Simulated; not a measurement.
# PPu, LC-ωPBE: a self-consistent calculation at fixed positions

Program: an electronic-structure code (development build), plane waves with its own PAW datasets. The cell matches entry 1537739 of the Crystallography Open Database, at 1.038 times its volume per atom.

## Input

Lengths are in Å, energies in eV and positions fractional. Keys for the starting density, mixing and convergence are left out.

```yaml
crystal:
  lattice:
    - [0.0, 2.867908, 2.867908]
    - [2.867908, 0.0, 2.867908]
    - [2.867908, 2.867908, 0.0]
  atoms:
    - { symbol: P, position: [0.5, 0.5, 0.5] }
    - { symbol: Pu, position: [0.0, 0.0, 0.0], spin: 5.0 }
kpoints:
  mp_grid: { grid: [5, 5, 5], shift: [0, 0, 0] }
magnetization:
  spin_polarized: true
scf:
  occupations: { method: methfessel_paxton, width: 0.1202 }
hamiltonian:
  pseudopotentials: { kind: paw }
  xc: lc_wpbe
basis:
  ecutwfc: 420
```

## Result

- Free energy: -15816.5207 eV per cell, -7908.2603 eV per atom (its zero depends on the PAW datasets)
- Energy extrapolated to zero smearing: -15816.5206 eV per cell
- Valence electrons: 21
- k-points at the start of the run: 10
- Spin: collinear
- Total spin moment of the cell: about 5.0 μB

Electrons near each atom are the smooth valence density's integral over a sphere (radii in Å: P 1.39, Pu 1.40). The spheres may overlap, only waves up to 11 Å⁻¹ are summed, and the values aren't ionic charges. The spin moments are the program's own, from other spheres that don't overlap.

| Atom | Electrons | Spin moment, μB |
|---|---|---|
| P 1 | 4.79 | -0.15 |
| Pu 2 | 13.13 | 4.74 |

Long-wave Fourier components of the smooth valence density, as the integral over the cell of the density times exp(-iG·r), in electrons:

| h k l | d, Å | Re | Im |
|---|---|---|---|
| 0 0 1 | 3.312 | 6.05 | 0.00 |
| 0 1 0 | 3.312 | 6.05 | 0.00 |
| 1 0 0 | 3.312 | 6.05 | 0.00 |
| 1 1 1 | 3.312 | 6.05 | 0.00 |
| 0 1 1 | 2.868 | 8.66 | 0.00 |
| 1 0 1 | 2.868 | 8.69 | 0.00 |
| 1 1 0 | 2.868 | 8.64 | 0.00 |
| 0 1 -1 | 2.028 | 3.99 | 0.00 |
| 1 0 -1 | 2.028 | 4.02 | 0.00 |
| 1 1 2 | 2.028 | 3.99 | 0.00 |
| 1 -1 0 | 2.028 | 3.99 | 0.00 |
| 1 2 1 | 2.028 | 4.02 | 0.00 |
| 2 1 1 | 2.028 | 3.99 | 0.00 |
| 0 1 2 | 1.729 | 2.37 | 0.00 |

A later search on this cell and these settings reached a lower state, so the state above isn't the ground state. An open f shell has many self-consistent states, and a run often ends in a higher one.
